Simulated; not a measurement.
# NTm, PBE: a self-consistent calculation at fixed positions

Program: an electronic-structure code (development build), plane waves with its own PAW datasets. The cell is a known structure type with other elements put in, then strained and with its atoms displaced. It was generated, and needn't be a real material.

## Input

Lengths are in Å, energies in eV and positions fractional. Keys for the starting density, mixing and convergence are left out.

```yaml
crystal:
  lattice:
    - [0.06891, 2.459331, 2.451043]
    - [2.432883, 0.058567, 2.461386]
    - [2.505737, 2.542528, -0.014287]
  atoms:
    - { symbol: "N", position: [0.489247, 0.50135, 0.492598] }
    - { symbol: Tm, position: [0.023489, 0.020803, 0.979799] }
kpoints:
  mp_grid: { grid: [6, 6, 6], shift: [0.0, 0.5, 0.0] }
magnetization:
  spin_polarized: false
scf:
  occupations: { method: fermi_dirac }
  lower_state_search: "off"
hamiltonian:
  pseudopotentials: { kind: paw }
  xc: pbe
basis:
  ecutwfc: 420
```

## Result

- Free energy: -13297.8069 eV per cell, -6648.9034 eV per atom (its zero depends on the PAW datasets)
- Energy extrapolated to zero smearing: -13297.6408 eV per cell
- Valence electrons: 28
- k-points at the start of the run: 108
- Spin: not polarised

Electrons near each atom are the smooth valence density's integral over a sphere (radii in Å: N 1.02, Tm 1.40). The spheres may overlap, only waves up to 11 Å⁻¹ are summed, and the values aren't ionic charges.

| Atom | Electrons |
|---|---|
| N 1 | 4.74 |
| Tm 2 | 20.95 |

Long-wave Fourier components of the smooth valence density, as its integral over the cell times exp(-iG·r), in electrons:

| h k l | d, Å | Re | Im |
|---|---|---|---|
| 0 0 1 | 2.901 | 11.9 | 1.80 |
| 1 1 1 | 2.879 | 11.8 | -2.68 |
| 0 1 0 | 2.789 | 11.7 | -1.94 |
| 1 0 0 | 2.773 | 11.6 | -2.43 |
| 1 0 1 | 2.468 | 16.7 | 0.05 |
| 1 1 0 | 2.463 | 16.1 | -3.61 |
| 0 1 1 | 2.432 | 16.5 | 0.06 |
| 1 1 2 | 1.785 | 11.7 | -0.01 |
| 0 1 -1 | 1.752 | 11.2 | -2.62 |
| 2 1 1 | 1.735 | 10.9 | -2.64 |
| 1 0 -1 | 1.732 | 10.9 | -2.63 |
| 1 2 1 | 1.730 | 10.9 | -2.58 |
| 1 -1 0 | 1.684 | 10.9 | -0.06 |
| 1 0 2 | 1.515 | 7.20 | 0.71 |

This state isn't known to be the ground state.
